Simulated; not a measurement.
# Pt4La2, r2SCAN: a self-consistent calculation at fixed positions

Program: an electronic-structure code (development build), plane waves with its own PAW datasets. The cell is a known structure type with other elements put in, at an estimated volume. It was generated, and needn't be a real material.

## Input

Lengths are in Å, energies in eV and positions fractional. Keys for the starting density, mixing and convergence are left out.

```yaml
crystal:
  lattice:
    - [0.0, 4.016854, 4.016854]
    - [4.016854, 0.0, 4.016854]
    - [4.016854, 4.016854, 0.0]
  atoms:
    - { symbol: Pt, position: [0.625, 0.625, 0.625] }
    - { symbol: Pt, position: [0.125, 0.625, 0.625] }
    - { symbol: Pt, position: [0.625, 0.625, 0.125] }
    - { symbol: Pt, position: [0.625, 0.125, 0.625] }
    - { symbol: La, position: [0.0, 0.0, 0.0] }
    - { symbol: La, position: [0.25, 0.25, 0.25] }
kpoints:
  mp_grid: { grid: [4, 4, 4], shift: [0.0, 0.0, 0.0] }
magnetization:
  spin_polarized: false
scf:
  occupations: { method: fermi_dirac }
  lower_state_search: "off"
hamiltonian:
  pseudopotentials: { kind: paw }
  xc: r2scan
basis:
  ecutwfc: 500
```

## Result

- Free energy: -62683.1200 eV per cell, -10447.1867 eV per atom (its zero depends on the PAW datasets)
- Energy extrapolated to zero smearing: -62683.0475 eV per cell
- Valence electrons: 94
- k-points at the start of the run: 8
- Spin: not polarised

Electrons near each atom are the smooth valence density's integral over a sphere (radii in Å: Pt 1.40, La 1.40). The spheres may overlap, only waves up to 11 Å⁻¹ are summed, and the values aren't ionic charges.

| Atom | Electrons |
|---|---|
| Pt 1 | 16.95 |
| Pt 2 | 16.95 |
| Pt 3 | 16.95 |
| Pt 4 | 16.95 |
| La 5 | 8.17 |
| La 6 | 8.17 |

Long-wave Fourier components of the smooth valence density, as its integral over the cell times exp(-iG·r), in electrons:

| h k l | d, Å | Re | Im |
|---|---|---|---|
| 0 0 1 | 4.638 | -13.7 | 13.7 |
| 0 1 0 | 4.638 | -13.7 | 13.7 |
| 1 0 0 | 4.638 | -13.7 | 13.7 |
| 1 1 1 | 4.638 | -13.7 | -13.7 |
| 0 1 -1 | 2.840 | 7.01 | 0.00 |
| 1 0 -1 | 2.840 | 7.01 | 0.00 |
| 1 1 2 | 2.840 | 7.01 | 0.00 |
| 1 2 1 | 2.840 | 7.01 | 0.00 |
| 1 -1 0 | 2.840 | 7.01 | 0.00 |
| 2 1 1 | 2.840 | 7.01 | 0.00 |
| 0 1 2 | 2.422 | 14.7 | 14.7 |
| 0 2 1 | 2.422 | 14.7 | 14.7 |
| 1 0 2 | 2.422 | 14.7 | 14.7 |
| 1 1 -1 | 2.422 | 14.7 | -14.7 |

This state isn't known to be the ground state.
